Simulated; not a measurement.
# Br4Pt4, HSE06: a self-consistent calculation at fixed positions

Program: an electronic-structure code (development build), plane waves with its own PAW datasets. The cell is a known structure type with other elements put in, then strained and with its atoms displaced. It was generated, and needn't be a real material.

## Input

Lengths are in Å, energies in eV and positions fractional. Keys for the starting density, mixing and convergence are left out.

```yaml
crystal:
  lattice:
    - [4.234518, -0.000628, -0.003117]
    - [-0.000628, 4.226194, 0.004647]
    - [-0.008814, 0.013138, 11.955798]
  atoms:
    - { symbol: Br, position: [0.243631, 0.242874, 0.171008] }
    - { symbol: Br, position: [0.212725, 0.243203, 0.663432] }
    - { symbol: Br, position: [0.77708, 0.721764, 0.344487] }
    - { symbol: Br, position: [0.771196, 0.768118, 0.835422] }
    - { symbol: Pt, position: [0.010745, 0.982764, 0.013975] }
    - { symbol: Pt, position: [0.513518, 0.016183, 0.48641] }
    - { symbol: Pt, position: [0.498128, 0.501769, 0.996576] }
    - { symbol: Pt, position: [0.010178, 0.449377, 0.498143] }
kpoints:
  mp_grid: { grid: [3, 3, 1], shift: [0, 0, 0] }
magnetization:
  spin_polarized: false
scf:
  occupations: { method: fermi_dirac }
hamiltonian:
  pseudopotentials: { kind: paw }
  xc: hse06
basis:
  ecutwfc: 420
```

## Result

The hybrid ran on the mesh above. Its free energy and density were then corrected to a 4×4×2 mesh, by adding the change that a PBE run showed between the two meshes.

- Free energy: -61239.3282 eV per cell, -7654.9160 eV per atom (its zero depends on the PAW datasets)
- Valence electrons: 100
- k-points at the start of the run: 5
- Spin: not polarised

Electrons near each atom are the smooth valence density's integral over a sphere (radii in Å: Br 1.40, Pt 1.40). The spheres may overlap, only waves up to 11 Å⁻¹ are summed, and the values aren't ionic charges.

| Atom | Electrons |
|---|---|
| Br 1 | 6.13 |
| Br 2 | 6.19 |
| Br 3 | 6.25 |
| Br 4 | 6.08 |
| Pt 5 | 16.79 |
| Pt 6 | 16.78 |
| Pt 7 | 16.69 |
| Pt 8 | 16.97 |

Long-wave Fourier components of the smooth valence density, as its integral over the cell times exp(-iG·r), in electrons:

| h k l | d, Å | Re | Im |
|---|---|---|---|
| 0 0 1 | 11.956 | -0.59 | -2.77 |
| 0 0 2 | 5.978 | 51.8 | 1.41 |
| 1 0 0 | 4.234 | 2.51 | -0.80 |
| 0 1 0 | 4.226 | 0.65 | -4.17 |
| 1 0 -1 | 3.993 | -0.36 | -1.50 |
| 1 0 1 | 3.990 | -0.99 | -1.29 |
| 0 1 1 | 3.987 | -0.33 | 5.70 |
| 0 0 3 | 3.985 | -0.12 | -6.58 |
| 0 1 -1 | 3.982 | 0.26 | 8.58 |
| 1 0 -2 | 3.458 | 11.5 | 4.17 |
| 0 1 2 | 3.454 | -11.6 | -4.35 |
| 1 0 2 | 3.453 | -13.3 | -4.45 |
| 0 1 -2 | 3.447 | 11.6 | -1.70 |
| 1 -1 0 | 2.992 | 11.2 | 1.76 |

This state isn't known to be the ground state.
